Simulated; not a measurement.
# B2Ca, r2SCAN: a self-consistent calculation at fixed positions

Program: an electronic-structure code (development build), plane waves with its own PAW datasets. The cell is a known structure type with other elements put in, then strained and with its atoms displaced. It was generated, and needn't be a real material.

## Input

Lengths are in Å, energies in eV and positions fractional. Keys for the starting density, mixing and convergence are left out.

```yaml
crystal:
  lattice:
    - [1.691269, 2.975502, 0.022354]
    - [-1.701836, 2.981603, -0.034808]
    - [0.075284, -0.00947, 4.537375]
  atoms:
    - { symbol: B, position: [0.342135, 0.35862, 0.438382] }
    - { symbol: B, position: [0.663865, 0.660342, 0.541861] }
    - { symbol: Ca, position: [0.989251, 0.018707, 0.918419] }
kpoints:
  mp_grid: { grid: [6, 6, 4], shift: [0.5, 0.0, 0.5] }
magnetization:
  spin_polarized: false
scf:
  occupations: { method: fermi_dirac, width: 0.0967 }
  lower_state_search: "off"
hamiltonian:
  pseudopotentials: { kind: paw }
  xc: r2scan
basis:
  ecutwfc: 500
```

## Result

- Free energy: -2133.9324 eV per cell, -711.3108 eV per atom (its zero depends on the PAW datasets)
- Energy extrapolated to zero smearing: -2133.9177 eV per cell
- Valence electrons: 16
- k-points at the start of the run: 72
- Spin: not polarised

Electrons near each atom are the smooth valence density's integral over a sphere (radii in Å: B 1.15, Ca 1.40). The spheres may overlap, only waves up to 11 Å⁻¹ are summed, and the values aren't ionic charges.

| Atom | Electrons |
|---|---|
| B 1 | 2.53 |
| B 2 | 2.64 |
| Ca 3 | 8.54 |

Long-wave Fourier components of the smooth valence density, as its integral over the cell times exp(-iG·r), in electrons:

| h k l | d, Å | Re | Im |
|---|---|---|---|
| 0 0 1 | 4.535 | 2.26 | 3.40 |
| 1 1 0 | 2.978 | 4.62 | -0.23 |
| 0 1 0 | 2.952 | 3.97 | -0.53 |
| 1 0 0 | 2.943 | 4.13 | 0.43 |
| 0 1 -1 | 2.510 | 5.42 | -2.98 |
| 1 0 1 | 2.500 | 4.38 | 2.58 |
| 1 1 -1 | 2.494 | 4.08 | -2.49 |
| 1 1 1 | 2.485 | 5.39 | 2.06 |
| 0 1 1 | 2.439 | 4.76 | 1.74 |
| 1 0 -1 | 2.439 | 5.53 | -2.06 |
| 0 0 2 | 2.268 | 3.13 | 3.63 |
| 0 1 -2 | 1.826 | 0.79 | -2.81 |
| 1 0 2 | 1.820 | 1.53 | 2.76 |
| 1 1 -2 | 1.808 | 1.67 | -2.72 |

This state isn't known to be the ground state.
